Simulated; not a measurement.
# Ca2H2Br2, PBE with spin-orbit coupling: a self-consistent calculation at fixed positions

Program: an electronic-structure code (development build), plane waves with its own PAW datasets. The cell matches entry 9009166 of the Crystallography Open Database, at 1.042 times its volume per atom.

## Input

Lengths are in Å, energies in eV and positions fractional. Keys for the starting density, mixing and convergence are left out.

```yaml
crystal:
  lattice:
    - [3.911005, 0.0, 0.0]
    - [0.0, 3.911005, 0.0]
    - [0.0, 0.0, 8.019689]
  atoms:
    - { symbol: Ca, position: [0.0, 0.5, 0.14] }
    - { symbol: Ca, position: [0.5, 0.0, 0.86] }
    - { symbol: H, position: [0.0, 0.0, 0.0] }
    - { symbol: H, position: [0.5, 0.5, 0.0] }
    - { symbol: Br, position: [0.0, 0.5, 0.67] }
    - { symbol: Br, position: [0.5, 0.0, 0.33] }
kpoints:
  mp_grid: { grid: [5, 5, 3], shift: [0.5, 0.5, 0.0] }
magnetization:
  noncollinear: true
  spin_orbit: true
scf:
  occupations: { method: fermi_dirac, width: 0.0358 }
hamiltonian:
  pseudopotentials: { kind: paw_fr }
  xc: pbe
basis:
  ecutwfc: 420
```

## Result

- Free energy: -9240.4544 eV per cell, -1540.0757 eV per atom (its zero depends on the PAW datasets)
- Energy extrapolated to zero smearing: -9240.4544 eV per cell
- Valence electrons: 36
- k-points at the start of the run: 12
- Spin: spinor wavefunctions, with every site's spin moment under 0.01 μB

Electrons near each atom are the smooth valence density's integral over a sphere (radii in Å: Ca 1.40, H 0.66, Br 1.40). The spheres may overlap, only waves up to 11 Å⁻¹ are summed, and the values aren't ionic charges.

| Atom | Electrons |
|---|---|
| Ca 1 | 8.42 |
| Ca 2 | 8.42 |
| H 3 | 0.69 |
| H 4 | 0.69 |
| Br 5 | 6.07 |
| Br 6 | 6.07 |

Long-wave Fourier components of the smooth valence density, as its integral over the cell times exp(-iG·r), in electrons:

| h k l | d, Å | Re | Im |
|---|---|---|---|
| 0 0 1 | 8.020 | 7.32 | 0.00 |
| 0 0 2 | 4.010 | -5.31 | 0.00 |
| 0 1 1 | 3.515 | 0.00 | 3.11 |
| 0 1 -1 | 3.515 | 0.00 | -3.11 |
| 1 0 1 | 3.515 | 0.00 | -3.11 |
| 1 0 -1 | 3.515 | 0.00 | 3.11 |
| 0 1 2 | 2.800 | 0.00 | 14.6 |
| 0 1 -2 | 2.800 | 0.00 | -14.6 |
| 1 0 2 | 2.800 | 0.00 | -14.6 |
| 1 0 -2 | 2.800 | 0.00 | 14.6 |
| 1 1 0 | 2.765 | -13.7 | 0.00 |
| 1 -1 0 | 2.765 | -13.7 | 0.00 |
| 0 0 3 | 2.673 | -3.08 | 0.00 |
| 1 1 1 | 2.614 | -2.90 | 0.00 |

This state isn't known to be the ground state.
